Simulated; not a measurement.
# B8Mo2Th2, PBE: a self-consistent calculation at fixed positions

Program: an electronic-structure code (development build), plane waves with its own PAW datasets. The cell is disordered. It was generated, and needn't be a real material.

## Input

Lengths are in Å, energies in eV and positions fractional. Keys for the starting density, mixing and convergence are left out.

```yaml
crystal:
  lattice:
    - [5.356566, -0.2615, -0.785151]
    - [0.757261, 5.175567, -0.486627]
    - [0.194405, -0.922462, 4.996197]
  atoms:
    - { symbol: B, position: [0.89616, 0.168451, 0.07831] }
    - { symbol: B, position: [0.754783, 0.882195, 0.883304] }
    - { symbol: Mo, position: [0.05002, 0.428535, 0.87679] }
    - { symbol: Mo, position: [0.432408, 0.357577, 0.588282] }
    - { symbol: B, position: [0.819151, 0.337522, 0.493126] }
    - { symbol: B, position: [0.150208, 0.836464, 0.979738] }
    - { symbol: B, position: [0.253148, 0.158792, 0.099425] }
    - { symbol: B, position: [0.630296, 0.127396, 0.235761] }
    - { symbol: B, position: [0.082646, 0.398776, 0.345384] }
    - { symbol: B, position: [0.510188, 0.138343, 0.901378] }
    - { symbol: Th, position: [0.630217, 0.635954, 0.205998] }
    - { symbol: Th, position: [0.131356, 0.882306, 0.503163] }
kpoints:
  mp_grid: { grid: [4, 4, 4], shift: [0.0, 0.0, 0.5] }
magnetization:
  spin_polarized: false
scf:
  occupations: { method: fermi_dirac }
  lower_state_search: "off"
hamiltonian:
  pseudopotentials: { kind: paw }
  xc: pbe
basis:
  ecutwfc: 420
```

## Result

- Free energy: -37622.0557 eV per cell, -3135.1713 eV per atom (its zero depends on the PAW datasets)
- Energy extrapolated to zero smearing: -37621.9541 eV per cell
- Valence electrons: 76
- k-points at the start of the run: 32
- Spin: not polarised

Electrons near each atom are the smooth valence density's integral over a sphere (radii in Å: B 1.15, Mo 1.40, Th 1.40). The spheres may overlap, only waves up to 11 Å⁻¹ are summed, and the values aren't ionic charges.

| Atom | Electrons |
|---|---|
| B 1 | 3.38 |
| B 2 | 2.95 |
| Mo 3 | 13.19 |
| Mo 4 | 13.15 |
| B 5 | 3.30 |
| B 6 | 3.05 |
| B 7 | 3.37 |
| B 8 | 3.42 |
| B 9 | 3.40 |
| B 10 | 3.21 |
| Th 11 | 8.93 |
| Th 12 | 8.88 |

Long-wave Fourier components of the smooth valence density, as its integral over the cell times exp(-iG·r), in electrons:

| h k l | d, Å | Re | Im |
|---|---|---|---|
| 1 0 0 | 5.375 | 2.78 | -5.93 |
| 0 1 0 | 5.048 | -11.3 | -9.52 |
| 0 0 1 | 4.892 | -0.87 | 2.88 |
| 0 1 -1 | 4.074 | -7.23 | 6.13 |
| 1 1 0 | 3.849 | -2.97 | 3.12 |
| 1 0 -1 | 3.751 | 0.76 | 1.11 |
| 1 -1 0 | 3.530 | 2.94 | -2.44 |
| 1 0 1 | 3.498 | 14.4 | 7.98 |
| 1 1 -1 | 3.467 | -3.53 | -2.49 |
| 0 1 1 | 3.134 | 5.90 | -2.74 |
| 1 -1 1 | 3.063 | -7.64 | 6.92 |
| 1 1 1 | 2.718 | -15.8 | -8.49 |
| 1 -1 -1 | 2.697 | -6.06 | 9.92 |
| 2 0 0 | 2.688 | 8.01 | -6.36 |

This state isn't known to be the ground state.
